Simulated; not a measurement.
# ScC3N3OH2, a composed functional: a self-consistent calculation at fixed positions

Program: an electronic-structure code (development build), plane waves with its own PAW datasets. The system is an isolated atom, molecule or cluster in a periodic box.

## Input

Lengths are in Å, energies in eV and positions fractional. Keys for the starting density, mixing and convergence are left out.

```yaml
crystal:
  lattice:
    - [17.407307, 0.0, 0.0]
    - [0.0, 17.407307, 0.0]
    - [0.0, 0.0, 17.407307]
  atoms:
    - { symbol: Sc, position: [0.5, 0.5, 0.5] }
    - { symbol: C, position: [0.644129867, 0.5, 0.5] }
    - { symbol: "N", position: [0.710768549, 0.5, 0.5] }
    - { symbol: C, position: [0.5, 0.644129867, 0.5] }
    - { symbol: "N", position: [0.5, 0.710768549, 0.5] }
    - { symbol: C, position: [0.355870133, 0.5, 0.5] }
    - { symbol: "N", position: [0.289231451, 0.5, 0.5] }
    - { symbol: O, position: [0.5, 0.375649683, 0.5] }
    - { symbol: H, position: [0.5, 0.342215448, 0.54457898] }
    - { symbol: H, position: [0.5, 0.342215448, 0.45542102] }
kpoints:
  mp_grid: { grid: [1, 1, 1], shift: [0.0, 0.0, 0.0] }
magnetization:
  spin_polarized: false
scf:
  occupations: { method: fermi_dirac }
  lower_state_search: "off"
hamiltonian:
  pseudopotentials: { kind: paw }
  xc: { exchange: { b88: 0.74, rpw86: 0.26 }, correlation: pbe }
basis:
  ecutwfc: 420
```

## Result

- Free energy: -4657.3013 eV per cell, -465.7301 eV per atom (its zero depends on the PAW datasets)
- Energy extrapolated to zero smearing: -4657.3001 eV per cell
- Valence electrons: 46
- k-points at the start of the run: 1
- Spin: not polarised

Electrons near each atom are the smooth valence density's integral over a sphere (radii in Å: Sc 1.40, C 1.06, N 1.02, O 0.95, H 0.66). The spheres may overlap, only waves up to 11 Å⁻¹ are summed, and the values aren't ionic charges.

| Atom | Electrons |
|---|---|
| Sc 1 | 9.14 |
| C 2 | 4.56 |
| N 3 | 5.21 |
| C 4 | 4.55 |
| N 5 | 5.21 |
| C 6 | 4.56 |
| N 7 | 5.21 |
| O 8 | 6.02 |
| H 9 | 1.02 |
| H 10 | 1.02 |

Long-wave Fourier components of the smooth valence density, as its integral over the cell times exp(-iG·r), in electrons:

| h k l | d, Å | Re | Im |
|---|---|---|---|
| 0 0 1 | 17.407 | -45.3 | 0.00 |
| 0 1 0 | 17.407 | -37.4 | 2.69 |
| 1 0 0 | 17.407 | -34.2 | 0.00 |
| 0 1 1 | 12.309 | 36.8 | -2.65 |
| 0 1 -1 | 12.309 | 36.8 | -2.65 |
| 1 0 1 | 12.309 | 33.7 | 0.00 |
| 1 0 -1 | 12.309 | 33.7 | 0.00 |
| 1 1 0 | 12.309 | 25.9 | -2.64 |
| 1 -1 0 | 12.309 | 25.9 | 2.64 |
| 1 1 1 | 10.050 | -25.5 | 2.59 |
| 1 1 -1 | 10.050 | -25.5 | 2.59 |
| 1 -1 1 | 10.050 | -25.5 | -2.59 |
| 1 -1 -1 | 10.050 | -25.5 | -2.59 |
| 0 0 2 | 8.704 | 43.2 | 0.00 |

This state isn't known to be the ground state.
